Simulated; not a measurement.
# Sn2Gd2Ag2, r2SCAN: a self-consistent calculation at fixed positions

Program: an electronic-structure code (development build), plane waves with its own PAW datasets. The cell is a slab in vacuum. It was generated, and needn't be a real material.

## Input

Lengths are in Å, energies in eV and positions fractional. Keys for the starting density, mixing and convergence are left out.

```yaml
crystal:
  lattice:
    - [8.769156, 0.0, 0.0]
    - [-1.280896, 4.554549, 0.0]
    - [0.0, 0.0, 19.90246148]
  atoms:
    - { symbol: Sn, position: [0.14069, 0.818017, 0.50065533] }
    - { symbol: Sn, position: [0.579115, 0.625982, 0.53344238] }
    - { symbol: Gd, position: [0.893079, 0.237582, 0.50935791] }
    - { symbol: Gd, position: [0.510143, 0.998599, 0.42708285] }
    - { symbol: Ag, position: [0.455533, 0.092351, 0.57291715] }
    - { symbol: Ag, position: [0.201128, 0.389822, 0.42776873] }
kpoints:
  mp_grid: { grid: [2, 4, 1], shift: [0.0, 0.5, 0.0] }
magnetization:
  spin_polarized: false
scf:
  occupations: { method: fermi_dirac }
hamiltonian:
  pseudopotentials: { kind: paw }
  xc: r2scan
efield:
  axis: 3
  dipole_correction: true
  amplitude: -0.214
basis:
  ecutwfc: 500
```

## Result

- Free energy: -45959.5585 eV per cell, -7659.9264 eV per atom (its zero depends on the PAW datasets)
- Energy extrapolated to zero smearing: -45959.4330 eV per cell
- Valence electrons: 102
- k-points at the start of the run: 4
- Spin: not polarised

Electrons near each atom are the smooth valence density's integral over a sphere (radii in Å: Sn 1.40, Gd 1.40, Ag 1.40). The spheres may overlap, only waves up to 11 Å⁻¹ are summed, and the values aren't ionic charges.

| Atom | Electrons |
|---|---|
| Sn 1 | 12.27 |
| Sn 2 | 12.31 |
| Gd 3 | 15.78 |
| Gd 4 | 15.83 |
| Ag 5 | 18.07 |
| Ag 6 | 18.03 |

Long-wave Fourier components of the smooth valence density, as the integral over the cell of the density times exp(-iG·r), in electrons:

| h k l | d, Å | Re | Im |
|---|---|---|---|
| 0 0 1 | 19.902 | -94.6 | -3.66 |
| 0 0 2 | 9.951 | 74.8 | 5.71 |
| 1 0 0 | 8.442 | -18.5 | -14.7 |
| 1 0 1 | 7.771 | 8.52 | 8.10 |
| 1 0 -1 | 7.771 | 21.9 | 17.1 |
| 0 0 3 | 6.634 | -48.0 | -5.22 |
| 1 0 2 | 6.437 | 5.45 | 1.13 |
| 1 0 -2 | 6.437 | -18.4 | -15.1 |
| 1 0 3 | 5.216 | -19.9 | -10.6 |
| 1 0 -3 | 5.216 | 9.49 | 9.47 |
| 0 0 4 | 4.976 | 21.1 | 2.19 |
| 1 -1 0 | 4.557 | -19.8 | 8.26 |
| 0 1 0 | 4.554 | 12.5 | -14.3 |
| 1 -1 1 | 4.442 | 28.7 | -7.27 |

This state isn't known to be the ground state. Spin polarisation was switched off, and a magnetic state may lie much lower.
